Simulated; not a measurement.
# Cu5Gd, a composed functional: a self-consistent calculation at fixed positions

Program: an electronic-structure code (development build), plane waves with its own PAW datasets. The cell matches entry 1524015 of the Crystallography Open Database, at 0.980 times its volume per atom.

## Input

Lengths are in Å, energies in eV and positions fractional. Keys for the starting density, mixing and convergence are left out.

```yaml
crystal:
  lattice:
    - [4.975599, 0.0, 0.0]
    - [-2.487799, 4.308998, 0.0]
    - [0.0, 0.0, 4.09171]
  atoms:
    - { symbol: Cu, position: [0.5, 0.0, 0.5] }
    - { symbol: Cu, position: [0.5, 0.5, 0.5] }
    - { symbol: Cu, position: [0.0, 0.5, 0.5] }
    - { symbol: Cu, position: [0.3333, 0.6667, 0.0] }
    - { symbol: Cu, position: [0.6666, 0.3333, 0.0] }
    - { symbol: Gd, position: [0.0, 0.0, 0.0] }
kpoints:
  mp_grid: { grid: [3, 3, 3], shift: [0, 0, 0] }
magnetization:
  spin_polarized: false
scf:
  occupations: { method: fermi_dirac }
hamiltonian:
  pseudopotentials: { kind: paw }
  xc:
    exchange: pbe
    correlation: pbe
    exx: { coeff: 0.226, omega: 0.318 }
basis:
  ecutwfc: 420
```

## Result

The hybrid ran on the mesh above. Its free energy and density were then corrected to a 4×4×5 mesh, by adding the change that a PBE run showed between the two meshes.

- Free energy: -42447.1471 eV per cell, -7074.5245 eV per atom (its zero depends on the PAW datasets)
- Valence electrons: 113
- Spin: not polarised

Electrons near each atom are the smooth valence density's integral over a sphere (radii in Å: Cu 1.40, Gd 1.40). The spheres may overlap, only waves up to 11 Å⁻¹ are summed, and the values aren't ionic charges.

| Atom | Electrons |
|---|---|
| Cu 1 | 18.88 |
| Cu 2 | 18.89 |
| Cu 3 | 18.89 |
| Cu 4 | 18.79 |
| Cu 5 | 18.79 |
| Gd 6 | 15.93 |

Long-wave Fourier components of the smooth valence density, as its integral over the cell times exp(-iG·r), in electrons:

| h k l | d, Å | Re | Im |
|---|---|---|---|
| 0 1 0 | 4.309 | -19.7 | 0.00 |
| 1 0 0 | 4.309 | -19.7 | -0.01 |
| 1 -1 0 | 4.309 | -19.7 | -0.01 |
| 0 0 1 | 4.092 | -3.18 | 0.00 |
| 0 1 1 | 2.967 | 10.5 | 0.00 |
| 0 1 -1 | 2.967 | 10.5 | 0.00 |
| 1 0 1 | 2.967 | 10.5 | 0.00 |
| 1 0 -1 | 2.967 | 10.5 | 0.00 |
| 1 -1 1 | 2.967 | 10.5 | 0.00 |
| 1 -1 -1 | 2.967 | 10.5 | 0.00 |
| 1 1 0 | 2.488 | 22.1 | 0.01 |
| 1 -2 0 | 2.488 | 22.1 | 0.01 |
| 2 -1 0 | 2.488 | 22.1 | 0.02 |
| 0 2 0 | 2.155 | 31.6 | 0.00 |

This state isn't known to be the ground state.
